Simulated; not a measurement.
# Ag2Cu2Se2, r2SCAN: a self-consistent calculation at fixed positions

Program: an electronic-structure code (development build), plane waves with its own PAW datasets. The cell is a known structure type with other elements put in, at an estimated volume. It was generated, and needn't be a real material. It carries a charge of +1 e.

## Input

Lengths are in Å, energies in eV and positions fractional. Keys for the starting density, mixing and convergence are left out.

```yaml
crystal:
  lattice:
    - [4.161286, 0.0, 0.0]
    - [0.0, 4.125806, 0.0]
    - [0.0, 0.0, 6.39652]
  atoms:
    - { symbol: Ag, position: [0.25, 0.75, 0.105] }
    - { symbol: Ag, position: [0.75, 0.25, 0.895] }
    - { symbol: Cu, position: [0.25, 0.25, 0.449] }
    - { symbol: Cu, position: [0.75, 0.75, 0.551] }
    - { symbol: Se, position: [0.25, 0.25, 0.873] }
    - { symbol: Se, position: [0.75, 0.75, 0.127] }
kpoints:
  mp_grid: { grid: [4, 4, 3], shift: [0.5, 0.0, 0.5] }
magnetization:
  spin_polarized: false
scf:
  occupations: { method: fermi_dirac, width: 0.1183 }
  lower_state_search: "off"
hamiltonian:
  pseudopotentials: { kind: paw }
  xc: r2scan
total_charge: 1
basis:
  ecutwfc: 500
```

## Result

- Free energy: -39429.9326 eV per cell, -6571.6554 eV per atom (its zero depends on the PAW datasets)
- Energy extrapolated to zero smearing: -39429.8674 eV per cell
- Valence electrons: 107
- k-points at the start of the run: 12
- Spin: not polarised

Electrons near each atom are the smooth valence density's integral over a sphere (radii in Å: Ag 1.40, Cu 1.40, Se 1.40). The spheres may overlap, only waves up to 11 Å⁻¹ are summed, and the values aren't ionic charges.

| Atom | Electrons |
|---|---|
| Ag 1 | 18.91 |
| Ag 2 | 18.91 |
| Cu 3 | 17.96 |
| Cu 4 | 17.96 |
| Se 5 | 15.97 |
| Se 6 | 15.97 |

Long-wave Fourier components of the smooth valence density, as the integral over the cell of the density times exp(-iG·r), in electrons:

| h k l | d, Å | Re | Im |
|---|---|---|---|
| 0 0 1 | 6.396 | 13.6 | 0.00 |
| 1 0 1 | 3.488 | -9.63 | 0.00 |
| 1 0 -1 | 3.488 | 9.63 | 0.00 |
| 0 1 1 | 3.467 | 24.2 | 0.00 |
| 0 1 -1 | 3.467 | -24.2 | 0.00 |
| 0 0 2 | 3.198 | 29.9 | 0.00 |
| 1 1 0 | 2.930 | -25.4 | 0.00 |
| 1 -1 0 | 2.930 | 25.4 | 0.00 |
| 1 1 1 | 2.664 | 30.2 | 0.00 |
| 1 1 -1 | 2.664 | 30.2 | 0.00 |
| 1 -1 1 | 2.664 | -30.2 | 0.00 |
| 1 -1 -1 | 2.664 | -30.2 | 0.00 |
| 1 0 2 | 2.536 | 14.0 | 0.00 |
| 1 0 -2 | 2.536 | -14.0 | 0.00 |

This state isn't known to be the ground state.
